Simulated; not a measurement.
# O8Rb8Hg4, r2SCAN: a self-consistent calculation at fixed positions

Program: an electronic-structure code (development build), plane waves with its own PAW datasets. The cell is strained, with displaced atoms. It was generated, and needn't be a real material. It carries a charge of +1 e.

## Input

Lengths are in Å, energies in eV and positions fractional. Keys for the starting density, mixing and convergence are left out.

```yaml
crystal:
  lattice:
    - [2.119102, 1.921519, 7.441181]
    - [8.24587, -0.075001, 0.088927]
    - [4.047934, 8.130098, -0.073855]
  atoms:
    - { symbol: O, position: [0.276809, 0.476554, 0.947235] }
    - { symbol: O, position: [0.274902, 0.964719, 0.925425] }
    - { symbol: O, position: [0.265432, 0.231388, 0.432929] }
    - { symbol: O, position: [0.272653, 0.699189, 0.468528] }
    - { symbol: O, position: [0.743192, 0.294708, 0.549637] }
    - { symbol: O, position: [0.719702, 0.805293, 0.559205] }
    - { symbol: O, position: [0.717386, 0.043536, 0.074793] }
    - { symbol: O, position: [0.721385, 0.541654, 0.076783] }
    - { symbol: Rb, position: [0.676423, 0.154671, 0.328447] }
    - { symbol: Rb, position: [0.681381, 0.661009, 0.345232] }
    - { symbol: Rb, position: [0.680288, 0.410826, 0.853042] }
    - { symbol: Rb, position: [0.680213, 0.922696, 0.83001] }
    - { symbol: Rb, position: [0.354881, 0.083602, 0.157004] }
    - { symbol: Rb, position: [0.318713, 0.584499, 0.179349] }
    - { symbol: Rb, position: [0.324809, 0.306051, 0.676904] }
    - { symbol: Rb, position: [0.344596, 0.830478, 0.678772] }
    - { symbol: Hg, position: [0.991803, 0.991075, 0.99955] }
    - { symbol: Hg, position: [0.001635, 0.508005, 0.990824] }
    - { symbol: Hg, position: [0.996787, 0.24161, 0.499739] }
    - { symbol: Hg, position: [0.981293, 0.750383, 0.518871] }
kpoints:
  mp_grid: { grid: [3, 3, 3], shift: [0.0, 0.5, 0.5] }
magnetization:
  spin_polarized: false
scf:
  occupations: { method: fermi_dirac }
  lower_state_search: "off"
hamiltonian:
  pseudopotentials: { kind: paw }
  xc: r2scan
total_charge: 1
basis:
  ecutwfc: 500
```

## Result

- Free energy: -86089.9513 eV per cell, -4304.4976 eV per atom (its zero depends on the PAW datasets)
- Energy extrapolated to zero smearing: -86089.7925 eV per cell
- Valence electrons: 199
- k-points at the start of the run: 14
- Spin: not polarised

Electrons near each atom are the smooth valence density's integral over a sphere (radii in Å: O 0.95, Rb 1.40, Hg 1.40). The spheres may overlap, only waves up to 11 Å⁻¹ are summed, and the values aren't ionic charges.

| Atom | Electrons |
|---|---|
| O 1 | 5.52 |
| O 2 | 5.52 |
| O 3 | 5.55 |
| O 4 | 5.46 |
| O 5 | 5.62 |
| O 6 | 5.60 |
| O 7 | 5.56 |
| O 8 | 5.51 |
| Rb 9 | 7.49 |
| Rb 10 | 7.48 |
| Rb 11 | 7.47 |
| Rb 12 | 7.47 |
| Rb 13 | 7.47 |
| Rb 14 | 7.47 |
| Rb 15 | 7.48 |
| Rb 16 | 7.48 |
| Hg 17 | 18.64 |
| Hg 18 | 18.63 |
| Hg 19 | 18.91 |
| Hg 20 | 18.70 |

Long-wave Fourier components of the smooth valence density, as the integral over the cell of the density times exp(-iG·r), in electrons:

| h k l | d, Å | Re | Im |
|---|---|---|---|
| 0 0 1 | 7.930 | 0.34 | 3.02 |
| 1 0 0 | 7.445 | 37.0 | 4.60 |
| 0 1 0 | 7.328 | 1.72 | 1.22 |
| 0 1 1 | 6.844 | -4.01 | 2.63 |
| 1 1 1 | 6.245 | 2.93 | 2.61 |
| 1 0 1 | 6.221 | 1.28 | 1.21 |
| 1 1 0 | 5.677 | -2.95 | 4.20 |
| 1 0 -1 | 4.877 | -4.13 | -5.15 |
| 1 -1 0 | 4.862 | -0.05 | 1.75 |
| 0 1 -1 | 4.579 | 2.86 | -0.68 |
| 1 1 2 | 4.383 | 6.33 | 1.29 |
| 1 -1 -1 | 4.338 | -5.92 | -3.22 |
| 0 1 2 | 4.231 | 2.40 | -1.49 |
| 1 2 1 | 3.994 | 63.6 | 0.79 |

This state isn't known to be the ground state.
